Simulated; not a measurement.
# Sm2Pd6, PBE: a self-consistent calculation at fixed positions

Program: an electronic-structure code (development build), plane waves with its own PAW datasets. The cell matches entry 1537927 of the Crystallography Open Database, at 1.046 times its volume per atom.

## Input

Lengths are in Å, energies in eV and positions fractional. Keys for the starting density, mixing and convergence are left out.

```yaml
crystal:
  lattice:
    - [4.16355961, 0.0, 4.16355961]
    - [0.0, 4.16355961, 0.0]
    - [4.16355961, 0.0, -4.16355961]
  atoms:
    - { symbol: Sm, position: [0.0, 0.0, 0.0], spin: 5.0 }
    - { symbol: Sm, position: [0.5, 0.0, 0.5], spin: 5.0 }
    - { symbol: Pd, position: [0.25, 0.5, 0.75], spin: 1.0 }
    - { symbol: Pd, position: [0.75, 0.5, 0.25], spin: 1.0 }
    - { symbol: Pd, position: [0.0, 0.0, 0.5], spin: 1.0 }
    - { symbol: Pd, position: [0.5, 0.0, 0.0], spin: 1.0 }
    - { symbol: Pd, position: [0.25, 0.5, 0.25], spin: 1.0 }
    - { symbol: Pd, position: [0.75, 0.5, 0.75], spin: 1.0 }
kpoints:
  mp_grid: { grid: [3, 4, 3], shift: [0.0, 0.0, 0.0] }
magnetization:
  spin_polarized: true
scf:
  occupations: { method: fermi_dirac, width: 0.027 }
hamiltonian:
  pseudopotentials: { kind: paw }
  xc: pbe
basis:
  ecutwfc: 420
```

## Result

- Free energy: -58331.1635 eV per cell, -7291.3954 eV per atom (its zero depends on the PAW datasets)
- Energy extrapolated to zero smearing: -58331.1313 eV per cell
- Valence electrons: 140
- k-points at the start of the run: 19 (the crystal's symmetry wasn't imposed)
- Spin: collinear
- Total spin moment of the cell: about 10.6 μB

Electrons near each atom are the smooth valence density's integral over a sphere (radii in Å: Sm 1.40, Pd 1.40). The spheres may overlap, only waves up to 11 Å⁻¹ are summed, and the values aren't ionic charges. The spin moments are the program's own, from other spheres that don't overlap.

| Atom | Electrons | Spin moment, μB |
|---|---|---|
| Sm 1 | 13.88 | 5.30 |
| Sm 2 | 13.88 | 5.30 |
| Pd 3 | 17.28 | -0.07 |
| Pd 4 | 17.28 | -0.07 |
| Pd 5 | 17.28 | -0.06 |
| Pd 6 | 17.28 | -0.06 |
| Pd 7 | 17.28 | -0.07 |
| Pd 8 | 17.28 | -0.07 |

Long-wave Fourier components of the smooth valence density, as its integral over the cell times exp(-iG·r), in electrons:

| h k l | d, Å | Re | Im |
|---|---|---|---|
| 0 1 0 | 4.164 | -6.06 | 0.00 |
| 1 0 1 | 4.164 | -6.05 | 0.00 |
| 1 0 -1 | 4.164 | -6.05 | 0.00 |
| 0 0 2 | 2.944 | -5.89 | 0.00 |
| 1 1 1 | 2.944 | -5.90 | 0.00 |
| 1 1 -1 | 2.944 | -5.90 | 0.00 |
| 1 -1 1 | 2.944 | -5.90 | 0.00 |
| 1 -1 -1 | 2.944 | -5.90 | 0.00 |
| 2 0 0 | 2.944 | -5.89 | 0.00 |
| 0 1 2 | 2.404 | 70.0 | 0.00 |
| 0 1 -2 | 2.404 | 70.0 | 0.00 |
| 2 1 0 | 2.404 | 70.0 | 0.00 |
| 2 -1 0 | 2.404 | 70.0 | 0.00 |
| 0 2 0 | 2.082 | 58.0 | 0.00 |

This state isn't known to be the ground state. An open f shell has many self-consistent states, and a run often ends in a higher one.
